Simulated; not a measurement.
# B3Mg3Ce3, r2SCAN: a self-consistent calculation at fixed positions

Program: an electronic-structure code (development build), plane waves with its own PAW datasets. The cell is a known structure type with other elements put in, then strained and with its atoms displaced. It was generated, and needn't be a real material.

## Input

Lengths are in Å, energies in eV and positions fractional. Keys for the starting density, mixing and convergence are left out.

```yaml
crystal:
  lattice:
    - [3.34867, 6.041946, -0.105441]
    - [-3.64983, 6.215821, -0.082969]
    - [-0.013578, -0.065727, 4.132777]
  atoms:
    - { symbol: B, position: [0.997578, 0.006784, 0.988614] }
    - { symbol: B, position: [0.336821, 0.342792, 0.494908] }
    - { symbol: B, position: [0.647588, 0.670332, 0.481865] }
    - { symbol: Mg, position: [0.756981, 0.248193, 0.505546] }
    - { symbol: Mg, position: [0.256015, 0.998838, 0.474569] }
    - { symbol: Mg, position: [0.977744, 0.769913, 0.506273] }
    - { symbol: Ce, position: [0.448293, 0.5754, 0.042538] }
    - { symbol: Ce, position: [0.564109, 0.997363, 0.006487] }
    - { symbol: Ce, position: [0.001896, 0.429723, 0.966947] }
kpoints:
  mp_grid: { grid: [3, 3, 4], shift: [0.0, 0.0, 0.5] }
magnetization:
  spin_polarized: false
scf:
  occupations: { method: fermi_dirac }
  lower_state_search: standard
hamiltonian:
  pseudopotentials: { kind: paw }
  xc: r2scan
basis:
  ecutwfc: 500
```

## Result

- Free energy: -26016.2586 eV per cell, -2890.6954 eV per atom (its zero depends on the PAW datasets)
- Energy extrapolated to zero smearing: -26015.9617 eV per cell
- Valence electrons: 75
- k-points at the start of the run: 18
- Spin: not polarised

Electrons near each atom are the smooth valence density's integral over a sphere (radii in Å: B 1.15, Mg 1.40, Ce 1.40). The spheres may overlap, only waves up to 11 Å⁻¹ are summed, and the values aren't ionic charges.

| Atom | Electrons |
|---|---|
| B 1 | 2.34 |
| B 2 | 2.41 |
| B 3 | 2.53 |
| Mg 4 | 9.07 |
| Mg 5 | 9.09 |
| Mg 6 | 9.01 |
| Ce 7 | 9.38 |
| Ce 8 | 9.35 |
| Ce 9 | 9.33 |

Long-wave Fourier components of the smooth valence density, as its integral over the cell times exp(-iG·r), in electrons:

| h k l | d, Å | Re | Im |
|---|---|---|---|
| 0 1 0 | 6.205 | 2.69 | 0.42 |
| 1 1 0 | 6.121 | 1.06 | -2.12 |
| 1 0 0 | 5.946 | 0.57 | 1.72 |
| 0 0 1 | 4.131 | -5.78 | -1.57 |
| 1 2 0 | 3.603 | -8.88 | -4.56 |
| 1 -1 0 | 3.496 | -6.81 | -5.05 |
| 1 1 -1 | 3.475 | -7.58 | 0.94 |
| 0 1 -1 | 3.454 | -10.5 | 0.94 |
| 2 1 0 | 3.451 | -9.52 | 8.41 |
| 1 0 -1 | 3.428 | -6.84 | -4.05 |
| 0 1 1 | 3.424 | -7.82 | -0.76 |
| 1 1 1 | 3.375 | -10.0 | -2.58 |
| 1 0 1 | 3.358 | -10.3 | 2.71 |
| 0 2 0 | 3.103 | 3.64 | 1.66 |

This state isn't known to be the ground state.
